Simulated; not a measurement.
# MnO2H2, a composed functional: a self-consistent calculation at fixed positions

Program: an electronic-structure code (development build), plane waves with its own PAW datasets. The cell is a known structure type with other elements put in, at an estimated volume. It was generated, and needn't be a real material.

## Input

Lengths are in Å, energies in eV and positions fractional. Keys for the starting density, mixing and convergence are left out.

```yaml
crystal:
  lattice:
    - [1.559453, 2.70105, 0.0]
    - [-1.559453, 2.70105, 0.0]
    - [0.0, 0.0, 4.73097]
  atoms:
    - { symbol: Mn, position: [0.0, 0.0, 0.0], spin: 4.5 }
    - { symbol: O, position: [0.3333, 0.3334, 0.2216] }
    - { symbol: O, position: [0.6667, 0.6666, 0.7784] }
    - { symbol: H, position: [0.3333, 0.3334, 0.4303] }
    - { symbol: H, position: [0.6667, 0.6666, 0.5697] }
kpoints:
  mp_grid: { grid: [4, 4, 2], shift: [0, 0, 0] }
magnetization:
  spin_polarized: true
scf:
  occupations: { method: fermi_dirac }
hamiltonian:
  pseudopotentials: { kind: paw }
  xc: { exchange: pbe, correlation: pbe, exx: { coeff: 0.062 } }
basis:
  ecutwfc: 420
```

## Result

The hybrid ran on the mesh above. Its free energy and density were then corrected to a 7×7×4 mesh, by adding the change that a PBE run showed between the two meshes.

- Free energy: -5065.6637 eV per cell, -1013.1327 eV per atom (its zero depends on the PAW datasets)
- Valence electrons: 29
- k-points at the start of the run: 14
- Spin: collinear
- Total spin moment of the cell: about 5.0 μB

Electrons near each atom are the smooth valence density's integral over a sphere (radii in Å: Mn 1.40, O 0.95, H 0.66). The spheres may overlap, only waves up to 11 Å⁻¹ are summed, and the values aren't ionic charges. The spin moments are the program's own, from other spheres that don't overlap.

| Atom | Electrons | Spin moment, μB |
|---|---|---|
| Mn 1 | 14.61 | 4.08 |
| O 2 | 5.91 | 0.06 |
| O 3 | 5.91 | 0.06 |
| H 4 | 1.01 | 0.01 |
| H 5 | 1.01 | 0.01 |

Long-wave Fourier components of the smooth valence density, as its integral over the cell times exp(-iG·r), in electrons:

| h k l | d, Å | Re | Im |
|---|---|---|---|
| 0 0 1 | 4.731 | 13.2 | 0.00 |
| 0 1 0 | 2.701 | 5.08 | 0.00 |
| 1 1 0 | 2.701 | 5.09 | 0.00 |
| 1 0 0 | 2.701 | 5.09 | 0.00 |
| 0 0 2 | 2.365 | 2.20 | 0.00 |
| 0 1 1 | 2.346 | 1.90 | 0.00 |
| 0 1 -1 | 2.346 | 15.1 | 0.00 |
| 1 0 1 | 2.346 | 1.90 | 0.00 |
| 1 0 -1 | 2.346 | 15.1 | 0.00 |
| 1 1 1 | 2.346 | 15.1 | 0.00 |
| 1 1 -1 | 2.346 | 1.90 | 0.00 |
| 0 1 2 | 1.780 | 7.84 | 0.00 |
| 0 1 -2 | 1.780 | 10.1 | 0.00 |
| 1 0 2 | 1.780 | 7.84 | 0.00 |

This state isn't known to be the ground state.
